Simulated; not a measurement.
# Fe2As2, PBEsol +U: a self-consistent calculation at fixed positions

Program: an electronic-structure code (development build), plane waves with its own PAW datasets. The cell is a known structure type with other elements put in, at an estimated volume. It was generated, and needn't be a real material.

## Input

Lengths are in Å, energies in eV and positions fractional. Keys for the starting density, mixing and convergence are left out.

```yaml
crystal:
  lattice:
    - [5.23117105, 2.61558553, 2.61558553]
    - [2.61558553, 5.23117105, 2.61558553]
    - [2.61558553, 2.61558553, 5.23117105]
  atoms:
    - { symbol: Fe, position: [0.0, 0.0, 0.0], spin: 5.0 }
    - { symbol: Fe, position: [0.5, 0.5, 0.5], spin: 5.0 }
    - { symbol: As, position: [0.25, 0.25, 0.25] }
    - { symbol: As, position: [0.75, 0.75, 0.75] }
kpoints:
  mp_grid: { grid: [6, 6, 6], shift: [0.0, 0.0, 0.0] }
magnetization:
  spin_polarized: true
scf:
  occupations: { method: fermi_dirac, width: 0.0338 }
hamiltonian:
  pseudopotentials: { kind: paw }
  xc: pbesol
  hubbard:
    projectors: all-electron-ortho-atomic
    sites: [{ species: Fe, l: d, u_eff: 6.78 }]
basis:
  ecutwfc: 420
```

## Result

- Free energy: -18517.0991 eV per cell, -4629.2748 eV per atom (its zero depends on the PAW datasets)
- Energy extrapolated to zero smearing: -18517.0952 eV per cell
- Valence electrons: 62
- k-points at the start of the run: 112 (the crystal's symmetry wasn't imposed)
- Spin: collinear
- Total spin moment of the cell: about 6.3 μB

Electrons near each atom are the smooth valence density's integral over a sphere (radii in Å: Fe 1.40, As 1.40). The spheres may overlap, only waves up to 11 Å⁻¹ are summed, and the values aren't ionic charges. The spin moments are the program's own, from other spheres that don't overlap.

| Atom | Electrons | Spin moment, μB |
|---|---|---|
| Fe 1 | 15.19 | 3.43 |
| Fe 2 | 15.19 | 3.43 |
| As 3 | 14.13 | -0.26 |
| As 4 | 14.13 | -0.26 |

Long-wave Fourier components of the smooth valence density, as its integral over the cell times exp(-iG·r), in electrons:

| h k l | d, Å | Re | Im |
|---|---|---|---|
| 0 1 0 | 3.155 | 0.06 | 0.00 |
| 0 0 1 | 3.155 | -0.06 | 0.00 |
| 2 2 2 | 3.020 | 2.49 | 0.00 |
| 0 1 1 | 3.020 | 2.47 | 0.00 |
| 1 0 1 | 3.020 | 2.48 | 0.00 |
| 1 1 0 | 3.020 | 2.48 | 0.00 |
| 1 2 1 | 2.616 | 39.0 | 0.00 |
| 2 1 1 | 2.616 | 38.8 | 0.00 |
| 1 1 2 | 2.616 | 39.0 | 0.00 |
| 2 2 1 | 2.400 | 0.03 | 0.00 |
| 2 1 2 | 2.400 | -0.03 | 0.00 |
| 2 3 2 | 2.014 | 0.21 | 0.00 |
| 2 2 3 | 2.014 | -0.21 | 0.00 |
| 2 3 3 | 1.849 | 28.7 | 0.00 |

This state isn't known to be the ground state.
